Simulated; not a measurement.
# S4OIn2, a composed functional: a self-consistent calculation at fixed positions

Program: an electronic-structure code (development build), plane waves with its own PAW datasets. The cell is a known structure type with other elements put in, at an estimated volume. It was generated, and needn't be a real material.

## Input

Lengths are in Å, energies in eV and positions fractional. Keys for the starting density, mixing and convergence are left out.

```yaml
crystal:
  lattice:
    - [0.0, 5.30828, 0.0]
    - [5.30828, 0.0, 0.0]
    - [2.65414, 2.65414, -5.433527]
  atoms:
    - { symbol: S, position: [0.367, 0.407, 0.726] }
    - { symbol: S, position: [0.593, 0.093, 0.274] }
    - { symbol: S, position: [0.907, 0.867, 0.726] }
    - { symbol: S, position: [0.133, 0.633, 0.274] }
    - { symbol: O, position: [0.0, 0.0, 0.0] }
    - { symbol: In, position: [0.75, 0.25, 0.5] }
    - { symbol: In, position: [0.5, 0.5, 0.0] }
kpoints:
  mp_grid: { grid: [2, 2, 2], shift: [0, 0, 0] }
magnetization:
  spin_polarized: false
scf:
  occupations: { method: fermi_dirac }
hamiltonian:
  pseudopotentials: { kind: paw }
  xc:
    exchange: hjs_pbesol
    correlation: pbesol
    exx: { coeff: 0.317, omega: 0.152 }
basis:
  ecutwfc: 420
```

## Result

The hybrid ran on the mesh above. Its free energy and density were then corrected to a 4×4×4 mesh, by adding the change that a PBEsol run showed between the two meshes.

- Free energy: -15236.4269 eV per cell, -2176.6324 eV per atom (its zero depends on the PAW datasets)
- Valence electrons: 56
- k-points at the start of the run: 4
- Spin: not polarised

Electrons near each atom are the smooth valence density's integral over a sphere (radii in Å: S 1.32, O 0.95, In 1.40). The spheres may overlap, only waves up to 11 Å⁻¹ are summed, and the values aren't ionic charges.

| Atom | Electrons |
|---|---|
| S 1 | 5.24 |
| S 2 | 5.24 |
| S 3 | 5.24 |
| S 4 | 5.24 |
| O 5 | 5.24 |
| In 6 | 11.76 |
| In 7 | 11.69 |

Long-wave Fourier components of the smooth valence density, as its integral over the cell times exp(-iG·r), in electrons:

| h k l | d, Å | Re | Im |
|---|---|---|---|
| 0 0 1 | 5.434 | 2.64 | 0.00 |
| 0 1 0 | 4.770 | -4.75 | -8.37 |
| 0 1 1 | 4.770 | -4.75 | 8.37 |
| 1 0 0 | 4.770 | -4.75 | 8.37 |
| 1 0 1 | 4.770 | -4.75 | -8.37 |
| 1 1 1 | 3.753 | 4.60 | 0.00 |
| 1 -1 0 | 3.753 | 4.60 | 0.00 |
| 1 1 0 | 3.088 | 19.9 | 10.6 |
| 1 1 2 | 3.088 | 19.9 | -10.6 |
| 1 -1 1 | 3.088 | 19.9 | 10.6 |
| 1 -1 -1 | 3.088 | 19.9 | -10.6 |
| 0 1 2 | 2.992 | -3.13 | -8.09 |
| 0 1 -1 | 2.992 | -3.13 | 8.09 |
| 1 0 2 | 2.992 | -3.13 | 8.09 |

This state isn't known to be the ground state.
